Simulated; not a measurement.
# PuO2, PBE +U with spin-orbit coupling: a self-consistent calculation at fixed positions

Program: an electronic-structure code (development build), plane waves with its own PAW datasets. The cell is a known structure type with other elements put in, at an estimated volume, with no exact symmetry. It was generated, and needn't be a real material.

## Input

Lengths are in Å, energies in eV and positions fractional. Keys for the starting density, mixing and convergence are left out.

```yaml
crystal:
  lattice:
    - [0.0, 2.73780111, 2.73780111]
    - [2.73780111, 0.0, 2.73780111]
    - [2.73780111, 2.73780111, 0.0]
  atoms:
    - { symbol: Pu, position: [0.001537895, 0.012715016, 0.982755432] }
    - { symbol: O, position: [0.252170294, 0.255327079, 0.249035333] }
    - { symbol: O, position: [0.739768765, 0.758331951, 0.748773532] }
kpoints:
  mp_grid: { grid: [6, 6, 6], shift: [0.0, 0.0, 0.0] }
magnetization:
  noncollinear: true
  spin_orbit: true
scf:
  occupations: { method: fermi_dirac, width: 0.0187 }
hamiltonian:
  pseudopotentials: { kind: paw_fr }
  xc: pbe
  hubbard:
    projectors: all-electron-ortho-atomic
    sites: [{ species: Pu, l: f, u_eff: 2.5 }]
basis:
  ecutwfc: 420
```

## Result

- Free energy: -16306.8953 eV per cell, -5435.6318 eV per atom (its zero depends on the PAW datasets)
- Energy extrapolated to zero smearing: -16306.8953 eV per cell
- Valence electrons: 28
- k-points at the start of the run: 112
- Spin: spinor wavefunctions, with every site's spin moment under 0.01 μB

Electrons near each atom are the smooth valence density's integral over a sphere (radii in Å: Pu 1.40, O 0.95). The spheres may overlap, only waves up to 11 Å⁻¹ are summed, and the values aren't ionic charges.

| Atom | Electrons |
|---|---|
| Pu 1 | 13.11 |
| O 2 | 5.71 |
| O 3 | 5.71 |

Eigenvalues of the Hubbard occupation matrices (spin and orbital together):

- Pu 1 5f: 0.04 0.04 0.05 0.05 0.05 0.05 0.05 0.05 0.17 0.17 0.99 0.99 0.99 0.99

Long-wave Fourier components of the smooth valence density, as the integral over the cell of the density times exp(-iG·r), in electrons:

| h k l | d, Å | Re | Im |
|---|---|---|---|
| 0 0 1 | 3.161 | 7.80 | 0.84 |
| 0 1 0 | 3.161 | 7.91 | -0.63 |
| 1 0 0 | 3.161 | 7.48 | -0.08 |
| 1 1 1 | 3.161 | 8.13 | 0.14 |
| 0 1 1 | 2.738 | -2.07 | 0.49 |
| 1 0 1 | 2.738 | -2.09 | 0.37 |
| 1 1 0 | 2.738 | -2.09 | -0.43 |
| 0 1 -1 | 1.936 | 8.86 | -0.87 |
| 1 0 -1 | 1.936 | 8.91 | -0.26 |
| 1 1 2 | 1.936 | 8.90 | 0.37 |
| 1 2 1 | 1.936 | 8.91 | -0.50 |
| 1 -1 0 | 1.936 | 8.90 | 0.61 |
| 2 1 1 | 1.936 | 8.91 | 0.11 |
| 0 1 2 | 1.651 | 1.76 | 0.24 |

A later search on this cell and these settings reached a lower state, so the state above isn't the ground state. An open f shell has many self-consistent states, and a run often ends in a higher one.
